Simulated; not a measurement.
# CsO, PBE: a self-consistent calculation at fixed positions

Program: an electronic-structure code (development build), plane waves with its own PAW datasets. The system is an isolated atom, molecule or cluster in a periodic box.

## Input

Lengths are in Å, energies in eV and positions fractional. Keys for the starting density, mixing and convergence are left out.

```yaml
crystal:
  lattice:
    - [13.191935, 0.0, 0.0]
    - [0.0, 13.191935, 0.0]
    - [0.0, 0.0, 13.191935]
  atoms:
    - { symbol: Cs, position: [0.5, 0.5, 0.29897575], spin: 1.0 }
    - { symbol: O, position: [0.5, 0.5, 0.70102425] }
kpoints:
  mp_grid: { grid: [1, 1, 1], shift: [0.0, 0.0, 0.0] }
magnetization:
  spin_polarized: true
scf:
  occupations: { method: fermi_dirac }
hamiltonian:
  pseudopotentials: { kind: paw }
  xc: pbe
basis:
  ecutwfc: 420
```

## Result

- Free energy: -6233.4500 eV per cell, -3116.7250 eV per atom (its zero depends on the PAW datasets)
- Energy extrapolated to zero smearing: -6233.3619 eV per cell
- Valence electrons: 15
- k-points at the start of the run: 1 (the crystal's symmetry wasn't imposed)
- Spin: collinear
- Total spin moment of the cell: about 1.3 μB

Electrons near each atom are the smooth valence density's integral over a sphere (radii in Å: Cs 1.40, O 0.95). The spheres may overlap, only waves up to 11 Å⁻¹ are summed, and the values aren't ionic charges. The spin moments are the program's own, from other spheres that don't overlap.

| Atom | Electrons | Spin moment, μB |
|---|---|---|
| Cs 1 | 6.65 | -0.01 |
| O 2 | 5.20 | 1.37 |

Long-wave Fourier components of the smooth valence density, as its integral over the cell times exp(-iG·r), in electrons:

| h k l | d, Å | Re | Im |
|---|---|---|---|
| 0 0 1 | 13.192 | -4.33 | -1.42 |
| 0 1 0 | 13.192 | -14.3 | 0.00 |
| 1 0 0 | 13.192 | -14.3 | 0.00 |
| 0 1 1 | 9.328 | 4.15 | 1.14 |
| 0 1 -1 | 9.328 | 4.15 | -1.14 |
| 1 0 1 | 9.328 | 4.15 | 1.14 |
| 1 0 -1 | 9.328 | 4.15 | -1.14 |
| 1 1 0 | 9.328 | 13.7 | 0.00 |
| 1 -1 0 | 9.328 | 13.8 | 0.00 |
| 1 1 1 | 7.616 | -3.98 | -0.91 |
| 1 1 -1 | 7.616 | -3.98 | 0.91 |
| 1 -1 1 | 7.616 | -4.00 | -0.86 |
| 1 -1 -1 | 7.616 | -4.00 | 0.86 |
| 0 0 2 | 6.596 | -10.3 | 0.39 |

This state isn't known to be the ground state.
